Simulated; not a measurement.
# O6Li2Nb2, a composed functional: a self-consistent calculation at fixed positions

Program: an electronic-structure code (development build), plane waves with its own PAW datasets. The cell matches entry 8103744 of the Crystallography Open Database, at 0.964 times its volume per atom.

## Input

Lengths are in Å, energies in eV and positions fractional. Keys for the starting density, mixing and convergence are left out.

```yaml
crystal:
  lattice:
    - [2.53742974, 1.46498406, 4.5592152]
    - [-2.53742974, 1.46498406, 4.5592152]
    - [0.0, -2.92996811, 4.5592152]
  atoms:
    - { symbol: O, position: [0.12973, 0.38053, 0.73973] }
    - { symbol: O, position: [0.73973, 0.12973, 0.38053] }
    - { symbol: O, position: [0.38053, 0.73973, 0.12973] }
    - { symbol: O, position: [0.23973, 0.88053, 0.62973] }
    - { symbol: O, position: [0.88053, 0.62973, 0.23973] }
    - { symbol: O, position: [0.62973, 0.23973, 0.88053] }
    - { symbol: Li, position: [0.3014, 0.3014, 0.3014] }
    - { symbol: Li, position: [0.8014, 0.8014, 0.8014] }
    - { symbol: Nb, position: [0.0198, 0.0198, 0.0198] }
    - { symbol: Nb, position: [0.5198, 0.5198, 0.5198] }
kpoints:
  mp_grid: { grid: [4, 4, 4], shift: [0.0, 0.0, 0.0] }
magnetization:
  spin_polarized: false
scf:
  occupations: { method: tetrahedron }
  lower_state_search: "off"
hamiltonian:
  pseudopotentials: { kind: paw }
  xc: { exchange: { slater: 0.21, b88: 0.79 }, correlation: lyp }
basis:
  ecutwfc: 420
```

## Result

- Free energy: -12867.5258 eV per cell, -1286.7526 eV per atom (its zero depends on the PAW datasets)
- Valence electrons: 68
- k-points at the start of the run: 13
- Spin: not polarised

Electrons near each atom are the smooth valence density's integral over a sphere (radii in Å: O 0.95, Li 1.40, Nb 1.40). The spheres may overlap, only waves up to 11 Å⁻¹ are summed, and the values aren't ionic charges.

| Atom | Electrons |
|---|---|
| O 1 | 5.82 |
| O 2 | 5.82 |
| O 3 | 5.82 |
| O 4 | 5.82 |
| O 5 | 5.82 |
| O 6 | 5.82 |
| Li 7 | 3.40 |
| Li 8 | 3.40 |
| Nb 9 | 12.37 |
| Nb 10 | 12.37 |

Long-wave Fourier components of the smooth valence density, as its integral over the cell times exp(-iG·r), in electrons:

| h k l | d, Å | Re | Im |
|---|---|---|---|
| 0 1 1 | 3.697 | 16.3 | -0.37 |
| 1 0 1 | 3.697 | 16.3 | -0.37 |
| 1 1 0 | 3.697 | 16.3 | -0.37 |
| 1 1 2 | 2.699 | 7.81 | -8.18 |
| 1 2 1 | 2.699 | 7.81 | -8.18 |
| 2 1 1 | 2.699 | 7.81 | -8.18 |
| 0 1 -1 | 2.537 | 3.04 | 0.00 |
| 1 0 -1 | 2.537 | 3.04 | 0.00 |
| 1 -1 0 | 2.537 | 3.04 | 0.00 |
| 2 2 2 | 2.280 | -13.5 | -3.42 |
| 0 1 2 | 2.217 | 16.8 | 0.05 |
| 1 0 2 | 2.217 | -16.8 | -0.05 |
| 0 2 1 | 2.217 | -16.8 | -0.05 |
| 1 2 0 | 2.217 | 16.8 | 0.05 |

This state isn't known to be the ground state.
